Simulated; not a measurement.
# Rh3B2Er, PBE: a self-consistent calculation at fixed positions

Program: an electronic-structure code (development build), plane waves with its own PAW datasets. The cell matches entry 1510671 of the Crystallography Open Database, at 0.978 times its volume per atom.

## Input

Lengths are in Å, energies in eV and positions fractional. Keys for the starting density, mixing and convergence are left out.

```yaml
crystal:
  lattice:
    - [2.6580518, 4.60629394, 0.0]
    - [2.6580518, -4.60629394, 0.0]
    - [0.04823708, 0.0, -3.07776404]
  atoms:
    - { symbol: Rh, position: [0.5, 0.0, 0.5] }
    - { symbol: Rh, position: [0.0, 0.5, 0.5] }
    - { symbol: B, position: [0.336, 0.664, 0.0] }
    - { symbol: B, position: [0.664, 0.336, 0.0] }
    - { symbol: Er, position: [0.0, 0.0, 0.0] }
    - { symbol: Rh, position: [0.5, 0.5, 0.5] }
kpoints:
  mp_grid: { grid: [4, 4, 6], shift: [0.0, 0.0, 0.5] }
magnetization:
  spin_polarized: true
scf:
  occupations: { method: methfessel_paxton, width: 0.0825 }
hamiltonian:
  pseudopotentials: { kind: paw }
  xc: pbe
basis:
  ecutwfc: 420
```

## Result

- Free energy: -31611.5978 eV per cell, -5268.5996 eV per atom (its zero depends on the PAW datasets)
- Energy extrapolated to zero smearing: -31611.5986 eV per cell
- Valence electrons: 79
- k-points at the start of the run: 30
- Spin: collinear
- Total spin moment of the cell: about 2.6 μB

Electrons near each atom are the smooth valence density's integral over a sphere (radii in Å: Rh 1.40, B 1.15, Er 1.40). The spheres may overlap, only waves up to 11 Å⁻¹ are summed, and the values aren't ionic charges. The spin moments are the program's own, from other spheres that don't overlap.

| Atom | Electrons | Spin moment, μB |
|---|---|---|
| Rh 1 | 16.77 | 0.01 |
| Rh 2 | 16.77 | 0.01 |
| B 3 | 3.13 | -0.01 |
| B 4 | 3.13 | -0.01 |
| Er 5 | 20.03 | 2.64 |
| Rh 6 | 16.82 | 0.01 |

Long-wave Fourier components of the smooth valence density, as its integral over the cell times exp(-iG·r), in electrons:

| h k l | d, Å | Re | Im |
|---|---|---|---|
| 1 -1 0 | 4.606 | 2.10 | 0.00 |
| 0 1 0 | 4.604 | 1.92 | 0.00 |
| 1 0 0 | 4.604 | 1.92 | 0.00 |
| 0 0 1 | 3.078 | -15.2 | 0.00 |
| 1 -2 0 | 2.659 | 5.72 | 0.00 |
| 2 -1 0 | 2.659 | 5.72 | 0.00 |
| 1 1 0 | 2.658 | 5.73 | 0.00 |
| 0 1 1 | 2.575 | 21.1 | 0.00 |
| 1 0 1 | 2.575 | 21.1 | 0.00 |
| 1 -1 1 | 2.559 | 21.1 | 0.00 |
| 1 -1 -1 | 2.559 | 21.1 | 0.00 |
| 0 1 -1 | 2.543 | 20.9 | 0.00 |
| 1 0 -1 | 2.543 | 20.9 | 0.00 |
| 2 -2 0 | 2.303 | 35.1 | 0.00 |

This state isn't known to be the ground state. An open f shell has many self-consistent states, and a run often ends in a higher one.
